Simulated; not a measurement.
# Bi2Zn2Br2S4, a composed functional: a self-consistent calculation at fixed positions

Program: an electronic-structure code (development build), plane waves with its own PAW datasets. The cell is a known structure type with other elements put in, then strained and with its atoms displaced. It was generated, and needn't be a real material.

## Input

Lengths are in Å, energies in eV and positions fractional. Keys for the starting density, mixing and convergence are left out.

```yaml
crystal:
  lattice:
    - [-0.01715, 3.837672, -0.017511]
    - [6.267209, -1.946572, 0.097312]
    - [0.041848, 0.04106, -9.068107]
  atoms:
    - { symbol: Bi, position: [0.29374, 0.569555, 0.311024] }
    - { symbol: Bi, position: [0.712588, 0.434316, 0.70129] }
    - { symbol: Zn, position: [0.97169, 0.990645, 0.498137] }
    - { symbol: Zn, position: [0.998378, 0.98906, 0.00125] }
    - { symbol: Br, position: [0.649141, 0.273311, 0.076394] }
    - { symbol: Br, position: [0.3634, 0.720582, 0.922603] }
    - { symbol: S, position: [0.902815, 0.846335, 0.261891] }
    - { symbol: S, position: [0.054897, 0.140808, 0.742143] }
    - { symbol: S, position: [0.349289, 0.710571, 0.559458] }
    - { symbol: S, position: [0.636729, 0.286781, 0.439458] }
kpoints:
  mp_grid: { grid: [5, 3, 2], shift: [0.0, 0.0, 0.0] }
magnetization:
  spin_polarized: false
scf:
  occupations: { method: fermi_dirac }
  lower_state_search: "off"
hamiltonian:
  pseudopotentials: { kind: paw }
  xc: { exchange: r2scan, correlation: pbe }
basis:
  ecutwfc: 500
```

## Result

- Free energy: -40683.8199 eV per cell, -4068.3820 eV per atom (its zero depends on the PAW datasets)
- Energy extrapolated to zero smearing: -40683.8199 eV per cell
- Valence electrons: 92
- k-points at the start of the run: 16
- Spin: not polarised

Electrons near each atom are the smooth valence density's integral over a sphere (radii in Å: Bi 1.40, Zn 1.40, Br 1.40, S 1.32). The spheres may overlap, only waves up to 11 Å⁻¹ are summed, and the values aren't ionic charges.

| Atom | Electrons |
|---|---|
| Bi 1 | 12.79 |
| Bi 2 | 12.68 |
| Zn 3 | 11.14 |
| Zn 4 | 10.95 |
| Br 5 | 6.14 |
| Br 6 | 6.17 |
| S 7 | 5.48 |
| S 8 | 5.41 |
| S 9 | 5.49 |
| S 10 | 5.41 |

Long-wave Fourier components of the smooth valence density, as its integral over the cell times exp(-iG·r), in electrons:

| h k l | d, Å | Re | Im |
|---|---|---|---|
| 0 0 1 | 9.068 | -8.87 | 0.12 |
| 0 1 0 | 6.259 | 0.52 | 1.79 |
| 0 1 -1 | 5.174 | -0.96 | -0.11 |
| 0 1 1 | 5.128 | 15.3 | -0.85 |
| 0 0 2 | 4.534 | 6.50 | 1.66 |
| 0 1 -2 | 3.688 | 32.7 | 2.10 |
| 1 -1 0 | 3.678 | 11.9 | 1.34 |
| 1 0 0 | 3.660 | 10.5 | 2.64 |
| 0 1 2 | 3.655 | 18.1 | 0.29 |
| 1 -1 1 | 3.422 | 9.49 | -2.36 |
| 1 0 1 | 3.401 | -7.70 | -0.21 |
| 1 -1 -1 | 3.395 | -9.22 | -1.35 |
| 1 0 -1 | 3.387 | 9.76 | -1.08 |
| 0 2 0 | 3.129 | 15.3 | 1.48 |

This state isn't known to be the ground state.
